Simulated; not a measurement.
# TiF3, PBE: a self-consistent calculation at fixed positions

Program: an electronic-structure code (development build), plane waves with its own PAW datasets. The cell is a known structure type with other elements put in, at an estimated volume. It was generated, and needn't be a real material.

## Input

Lengths are in Å, energies in eV and positions fractional. Keys for the starting density, mixing and convergence are left out.

```yaml
crystal:
  lattice:
    - [3.95514078, 0.0, 0.0]
    - [0.0, 3.95514078, 0.0]
    - [0.0, 0.0, 3.95514078]
  atoms:
    - { symbol: Ti, position: [0.0, 0.0, 0.0], spin: 1.0 }
    - { symbol: F, position: [0.5, 0.0, 0.0] }
    - { symbol: F, position: [0.0, 0.5, 0.0] }
    - { symbol: F, position: [0.0, 0.0, 0.5] }
kpoints:
  mp_grid: { grid: [5, 5, 5], shift: [0.5, 0.5, 0.5] }
magnetization:
  spin_polarized: true
scf:
  occupations: { method: gaussian, width: 0.0993 }
  lower_state_search: "off"
hamiltonian:
  pseudopotentials: { kind: paw }
  xc: pbe
basis:
  ecutwfc: 420
```

## Result

- Free energy: -4929.8177 eV per cell, -1232.4544 eV per atom (its zero depends on the PAW datasets)
- Energy extrapolated to zero smearing: -4929.8045 eV per cell
- Valence electrons: 33
- k-points at the start of the run: 10
- Spin: collinear
- Total spin moment of the cell: about 1.0 μB

Electrons near each atom are the smooth valence density's integral over a sphere (radii in Å: Ti 1.40, F 0.96). The spheres may overlap, only waves up to 11 Å⁻¹ are summed, and the values aren't ionic charges. The spin moments are the program's own, from other spheres that don't overlap.

| Atom | Electrons | Spin moment, μB |
|---|---|---|
| Ti 1 | 11.48 | 0.72 |
| F 2 | 6.74 | 0.00 |
| F 3 | 6.74 | 0.00 |
| F 4 | 6.74 | 0.00 |

Long-wave Fourier components of the smooth valence density, as its integral over the cell times exp(-iG·r), in electrons:

| h k l | d, Å | Re | Im |
|---|---|---|---|
| 0 0 1 | 3.955 | 14.6 | 0.00 |
| 0 1 0 | 3.955 | 14.6 | 0.00 |
| 1 0 0 | 3.955 | 14.6 | 0.00 |
| 0 1 1 | 2.797 | 1.53 | 0.00 |
| 0 1 -1 | 2.797 | 1.53 | 0.00 |
| 1 0 1 | 2.797 | 1.53 | 0.00 |
| 1 0 -1 | 2.797 | 1.53 | 0.00 |
| 1 1 0 | 2.797 | 1.53 | 0.00 |
| 1 -1 0 | 2.797 | 1.53 | 0.00 |
| 1 1 1 | 2.284 | -7.94 | 0.00 |
| 1 1 -1 | 2.284 | -7.94 | 0.00 |
| 1 -1 1 | 2.284 | -7.94 | 0.00 |
| 1 -1 -1 | 2.284 | -7.94 | 0.00 |
| 0 0 2 | 1.978 | 16.7 | 0.00 |

This state isn't known to be the ground state.
